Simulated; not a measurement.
# Cr2S4Li2, PBE with spin-orbit coupling: a self-consistent calculation at fixed positions

Program: an electronic-structure code (development build), plane waves with its own PAW datasets. The cell matches entry 4344371 of the Crystallography Open Database, at 1.020 times its volume per atom.

## Input

Lengths are in Å, energies in eV and positions fractional. Keys for the starting density, mixing and convergence are left out.

```yaml
crystal:
  lattice:
    - [1.73930446, 3.01255987, 0.0]
    - [-1.73930446, 3.01255987, 6.05938244]
    - [3.47860892, 0.0, 6.05938244]
  atoms:
    - { symbol: Cr, position: [0.0, 0.0, 0.0], spin: 3, spin_axis: [0.49788, 0.0, 0.86725] }
    - { symbol: Cr, position: [0.5, 0.5, 0.5], spin: -3, spin_axis: [0.49788, 0.0, 0.86725] }
    - { symbol: S, position: [0.38765, 0.27905, 0.94565] }
    - { symbol: S, position: [0.88765, 0.77905, 0.44565] }
    - { symbol: S, position: [0.11235, 0.22095, 0.55435] }
    - { symbol: S, position: [0.61235, 0.72095, 0.05435] }
    - { symbol: Li, position: [0.25, 0.75, 0.75] }
    - { symbol: Li, position: [0.75, 0.25, 0.25] }
kpoints:
  mp_grid: { grid: [5, 4, 4], shift: [0.0, 0.5, 0.5] }
magnetization:
  noncollinear: true
  spin_orbit: true
scf:
  occupations: { method: fermi_dirac }
hamiltonian:
  pseudopotentials: { kind: paw_fr }
  xc: pbe
basis:
  ecutwfc: 420
```

## Result

- Free energy: -10781.5074 eV per cell, -1347.6884 eV per atom (its zero depends on the PAW datasets)
- Energy extrapolated to zero smearing: -10781.5063 eV per cell
- Valence electrons: 58
- k-points at the start of the run: 40
- Spin: spinor wavefunctions
- Total spin moment of the cell: about (0.0, 0.0, 0.0) μB

Electrons near each atom are the smooth valence density's integral over a sphere (radii in Å: Cr 1.40, S 1.32, Li 1.40). The spheres may overlap, only waves up to 11 Å⁻¹ are summed, and the values aren't ionic charges. The spin moments are the program's own, under a smooth weight round each atom that overlaps its neighbours', so an atom can show some of a neighbour's spin and they needn't add up to the total.

| Atom | Electrons | Spin moment (x, y, z), μB |
|---|---|---|
| Cr 1 | 13.37 | 1.25, 0.00, 2.17 |
| Cr 2 | 13.37 | -1.25, 0.00, -2.17 |
| S 3 | 5.44 | 0.00, 0.00, 0.01 |
| S 4 | 5.44 | 0.00, 0.00, -0.01 |
| S 5 | 5.44 | 0.00, 0.00, -0.01 |
| S 6 | 5.44 | 0.00, 0.00, 0.01 |
| Li 7 | 2.72 | 0.00, 0.00, 0.00 |
| Li 8 | 2.72 | 0.00, 0.00, 0.00 |

Long-wave Fourier components of the smooth valence density, as its integral over the cell times exp(-iG·r), in electrons:

| h k l | d, Å | Re | Im |
|---|---|---|---|
| 0 1 1 | 6.059 | 22.9 | 0.00 |
| 0 2 2 | 3.030 | 12.2 | 0.00 |
| 0 1 -1 | 3.013 | 17.1 | 0.00 |
| 1 0 1 | 3.013 | 17.1 | 0.00 |
| 1 1 0 | 3.013 | 17.1 | 0.00 |
| 0 0 2 | 2.698 | 20.6 | 0.00 |
| 0 2 0 | 2.698 | 5.83 | 0.00 |
| 1 1 2 | 2.698 | 5.80 | 0.00 |
| 1 -1 0 | 2.698 | 20.6 | 0.00 |
| 1 2 1 | 2.698 | 20.6 | 0.00 |
| 1 0 -1 | 2.698 | 5.80 | 0.00 |
| 0 1 3 | 2.136 | 20.4 | 0.00 |
| 0 3 1 | 2.136 | 18.1 | 0.00 |
| 1 2 3 | 2.136 | 18.0 | 0.00 |

This state isn't known to be the ground state.
